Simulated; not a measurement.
# K2P2O8, a composed functional: a self-consistent calculation at fixed positions

Program: an electronic-structure code (development build), plane waves with its own PAW datasets. The cell is a known structure type with other elements put in, at an estimated volume. It was generated, and needn't be a real material.

## Input

Lengths are in Å, energies in eV and positions fractional. Keys for the starting density, mixing and convergence are left out.

```yaml
crystal:
  lattice:
    - [-3.603499, 3.603499, 3.153042]
    - [3.603499, -3.603499, 3.153042]
    - [3.603499, 3.603499, -3.153042]
  atoms:
    - { symbol: K, position: [0.875, 0.125, 0.75] }
    - { symbol: K, position: [0.125, 0.875, 0.25] }
    - { symbol: P, position: [0.625, 0.375, 0.25] }
    - { symbol: P, position: [0.375, 0.625, 0.75] }
    - { symbol: O, position: [0.2922, 0.2165, 0.0757] }
    - { symbol: O, position: [0.2165, 0.6408, 0.9243] }
    - { symbol: O, position: [0.6408, 0.2165, 0.4243] }
    - { symbol: O, position: [0.2165, 0.2922, 0.5757] }
    - { symbol: O, position: [0.7078, 0.7835, 0.9243] }
    - { symbol: O, position: [0.7835, 0.7078, 0.4243] }
    - { symbol: O, position: [0.3592, 0.7835, 0.5757] }
    - { symbol: O, position: [0.7835, 0.3592, 0.0757] }
kpoints:
  mp_grid: { grid: [4, 4, 4], shift: [0.5, 0.5, 0.5] }
magnetization:
  spin_polarized: false
scf:
  occupations: { method: fermi_dirac }
  lower_state_search: "off"
hamiltonian:
  pseudopotentials: { kind: paw }
  xc: { exchange: r2scan, correlation: pbe }
basis:
  ecutwfc: 500
```

## Result

- Free energy: -9147.2699 eV per cell, -762.2725 eV per atom (its zero depends on the PAW datasets)
- Energy extrapolated to zero smearing: -9147.0185 eV per cell
- Valence electrons: 76
- k-points at the start of the run: 11
- Spin: not polarised

Electrons near each atom are the smooth valence density's integral over a sphere (radii in Å: K 1.40, P 1.39, O 0.95). The spheres may overlap, only waves up to 11 Å⁻¹ are summed, and the values aren't ionic charges.

| Atom | Electrons |
|---|---|
| K 1 | 8.07 |
| K 2 | 8.07 |
| P 3 | 8.44 |
| P 4 | 8.44 |
| O 5 | 5.70 |
| O 6 | 5.70 |
| O 7 | 5.70 |
| O 8 | 5.70 |
| O 9 | 5.70 |
| O 10 | 5.70 |
| O 11 | 5.70 |
| O 12 | 5.70 |

Long-wave Fourier components of the smooth valence density, as its integral over the cell times exp(-iG·r), in electrons:

| h k l | d, Å | Re | Im |
|---|---|---|---|
| 0 1 0 | 4.746 | 0.50 | 0.00 |
| 0 1 -1 | 4.746 | -0.50 | 0.00 |
| 1 0 0 | 4.746 | 0.50 | 0.00 |
| 1 0 -1 | 4.746 | 0.50 | 0.00 |
| 1 -1 1 | 3.603 | -24.1 | 0.00 |
| 1 -1 -1 | 3.603 | 24.1 | 0.00 |
| 0 1 1 | 2.870 | -4.83 | 0.00 |
| 0 1 -2 | 2.870 | 4.83 | 0.00 |
| 1 0 1 | 2.870 | 4.83 | 0.00 |
| 1 0 -2 | 2.870 | 4.83 | 0.00 |
| 1 -2 0 | 2.870 | 4.83 | 0.00 |
| 1 -2 1 | 2.870 | 4.83 | 0.00 |
| 2 -1 0 | 2.870 | 4.83 | 0.00 |
| 2 -1 -1 | 2.870 | -4.83 | 0.00 |

This state isn't known to be the ground state.
